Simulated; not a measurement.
# Nb8O10F2K2, a composed functional: a self-consistent calculation at fixed positions

Program: an electronic-structure code (development build), plane waves with its own PAW datasets. The cell is strained, with displaced atoms. It was generated, and needn't be a real material.

## Input

Lengths are in Å, energies in eV and positions fractional. Keys for the starting density, mixing and convergence are left out.

```yaml
crystal:
  lattice:
    - [8.320844, -0.059157, 0.004106]
    - [-0.029579, 4.176969, -0.01415]
    - [0.004139, -0.028528, 8.265999]
  atoms:
    - { symbol: Nb, position: [0.263529, 0.005653, 0.00529] }
    - { symbol: Nb, position: [0.7539, 0.974484, 0.98909] }
    - { symbol: Nb, position: [0.988078, 0.490814, 0.997074] }
    - { symbol: Nb, position: [0.507955, 0.522707, 0.007949] }
    - { symbol: O, position: [0.99591, 0.024415, 0.996504] }
    - { symbol: O, position: [0.512619, 0.987251, 0.017463] }
    - { symbol: Nb, position: [0.251758, 0.506845, 0.255323] }
    - { symbol: Nb, position: [0.739089, 0.509179, 0.253087] }
    - { symbol: Nb, position: [0.252476, 0.526177, 0.74802] }
    - { symbol: Nb, position: [0.739756, 0.518476, 0.762733] }
    - { symbol: F, position: [0.247229, 0.510415, 0.493327] }
    - { symbol: F, position: [0.750213, 0.508207, 0.513666] }
    - { symbol: O, position: [0.003523, 0.495205, 0.280674] }
    - { symbol: O, position: [0.493367, 0.475605, 0.253481] }
    - { symbol: O, position: [0.258649, 0.023866, 0.258378] }
    - { symbol: O, position: [0.744296, 0.027409, 0.262608] }
    - { symbol: O, position: [0.008434, 0.51104, 0.773012] }
    - { symbol: O, position: [0.493869, 0.477384, 0.743175] }
    - { symbol: O, position: [0.259181, 0.013984, 0.745345] }
    - { symbol: O, position: [0.756734, 0.013699, 0.752229] }
    - { symbol: K, position: [0.997411, 0.985466, 0.501301] }
    - { symbol: K, position: [0.487516, 0.028371, 0.512105] }
kpoints:
  mp_grid: { grid: [2, 4, 2], shift: [0.0, 0.0, 0.0] }
magnetization:
  spin_polarized: false
scf:
  occupations: { method: fermi_dirac }
hamiltonian:
  pseudopotentials: { kind: paw }
  xc: { exchange: rpbe, correlation: pbe }
basis:
  ecutwfc: 420
```

## Result

- Free energy: -46887.1896 eV per cell, -2131.2359 eV per atom (its zero depends on the PAW datasets)
- Energy extrapolated to zero smearing: -46887.1005 eV per cell
- Valence electrons: 196
- k-points at the start of the run: 12
- Spin: not polarised

Electrons near each atom are the smooth valence density's integral over a sphere (radii in Å: Nb 1.40, O 0.95, F 0.96, K 1.40). The spheres may overlap, only waves up to 11 Å⁻¹ are summed, and the values aren't ionic charges.

| Atom | Electrons |
|---|---|
| Nb 1 | 11.64 |
| Nb 2 | 12.04 |
| Nb 3 | 12.02 |
| Nb 4 | 11.93 |
| O 5 | 5.84 |
| O 6 | 5.87 |
| Nb 7 | 11.82 |
| Nb 8 | 11.59 |
| Nb 9 | 11.71 |
| Nb 10 | 11.76 |
| F 11 | 6.82 |
| F 12 | 6.78 |
| O 13 | 5.68 |
| O 14 | 5.81 |
| O 15 | 5.76 |
| O 16 | 5.72 |
| O 17 | 5.84 |
| O 18 | 5.76 |
| O 19 | 5.75 |
| O 20 | 5.80 |
| K 21 | 7.87 |
| K 22 | 7.89 |

Long-wave Fourier components of the smooth valence density, as the integral over the cell of the density times exp(-iG·r), in electrons:

| h k l | d, Å | Re | Im |
|---|---|---|---|
| 1 0 0 | 8.320 | -3.00 | 0.72 |
| 0 0 1 | 8.266 | 27.6 | 0.50 |
| 1 0 1 | 5.867 | -2.37 | 5.00 |
| 1 0 -1 | 5.861 | 0.96 | 2.22 |
| 0 1 0 | 4.177 | -25.5 | 1.24 |
| 2 0 0 | 4.160 | -25.4 | 2.31 |
| 0 0 2 | 4.133 | -5.13 | 4.18 |
| 1 -1 0 | 3.754 | 1.47 | -0.76 |
| 0 1 -1 | 3.738 | 11.5 | 1.07 |
| 0 1 1 | 3.717 | 6.07 | 2.18 |
| 2 0 1 | 3.717 | 8.26 | -0.19 |
| 2 0 -1 | 3.715 | 9.97 | 1.46 |
| 1 1 0 | 3.712 | -1.24 | 0.19 |
| 1 0 2 | 3.703 | 0.14 | 8.80 |

This state isn't known to be the ground state.
